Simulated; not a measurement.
# OsO2K2Cl4, PBE: a self-consistent calculation at fixed positions

Program: an electronic-structure code (development build), plane waves with its own PAW datasets. The cell is strained, with displaced atoms. It was generated, and needn't be a real material.

## Input

Lengths are in Å, energies in eV and positions fractional. Keys for the starting density, mixing and convergence are left out.

```yaml
crystal:
  lattice:
    - [-3.566951, 3.669483, 4.444322]
    - [3.662486, -3.693159, 4.539555]
    - [3.410233, 3.536442, -4.463236]
  atoms:
    - { symbol: Os, position: [0.995015, 0.992763, 0.991445] }
    - { symbol: O, position: [0.204878, 0.210797, 0.983541] }
    - { symbol: O, position: [0.799053, 0.790412, 0.006169] }
    - { symbol: K, position: [0.744701, 0.241358, 0.497443] }
    - { symbol: K, position: [0.247845, 0.75327, 0.497104] }
    - { symbol: Cl, position: [0.229318, 0.228591, 0.467441] }
    - { symbol: Cl, position: [0.228382, 0.76411, 0.99564] }
    - { symbol: Cl, position: [0.773236, 0.76097, 0.534102] }
    - { symbol: Cl, position: [0.775544, 0.238764, 0.004462] }
kpoints:
  mp_grid: { grid: [3, 3, 4], shift: [0.5, 0.5, 0.5] }
magnetization:
  spin_polarized: false
scf:
  occupations: { method: fermi_dirac }
  lower_state_search: "off"
hamiltonian:
  pseudopotentials: { kind: paw }
  xc: pbe
basis:
  ecutwfc: 420
```

## Result

- Free energy: -19918.6557 eV per cell, -2213.1840 eV per atom (its zero depends on the PAW datasets)
- Energy extrapolated to zero smearing: -19918.6442 eV per cell
- Valence electrons: 74
- k-points at the start of the run: 18
- Spin: not polarised

Electrons near each atom are the smooth valence density's integral over a sphere (radii in Å: Os 1.40, O 0.95, K 1.40, Cl 1.28). The spheres may overlap, only waves up to 11 Å⁻¹ are summed, and the values aren't ionic charges.

| Atom | Electrons |
|---|---|
| Os 1 | 15.17 |
| O 2 | 5.45 |
| O 3 | 5.52 |
| K 4 | 7.79 |
| K 5 | 7.79 |
| Cl 6 | 6.27 |
| Cl 7 | 6.25 |
| Cl 8 | 6.32 |
| Cl 9 | 6.24 |

Long-wave Fourier components of the smooth valence density, as its integral over the cell times exp(-iG·r), in electrons:

| h k l | d, Å | Re | Im |
|---|---|---|---|
| 0 1 -1 | 5.631 | 17.0 | -0.16 |
| 0 1 0 | 5.612 | 18.5 | 0.56 |
| 1 0 0 | 5.606 | 19.5 | 0.28 |
| 1 0 -1 | 5.497 | 17.8 | -0.43 |
| 1 -1 0 | 5.158 | 9.88 | -0.79 |
| 0 0 1 | 4.937 | 9.68 | 0.84 |
| 1 1 -1 | 4.491 | 10.1 | 0.51 |
| 1 -1 1 | 3.600 | 14.7 | 1.34 |
| 1 -1 -1 | 3.533 | 14.5 | -0.88 |
| 0 2 -1 | 3.419 | 12.5 | 1.62 |
| 2 0 -1 | 3.356 | 12.9 | 0.98 |
| 1 1 0 | 3.342 | 12.8 | 0.97 |
| 1 1 -2 | 3.303 | 12.1 | 0.01 |
| 1 -2 1 | 3.083 | 9.52 | -0.12 |

This state isn't known to be the ground state.
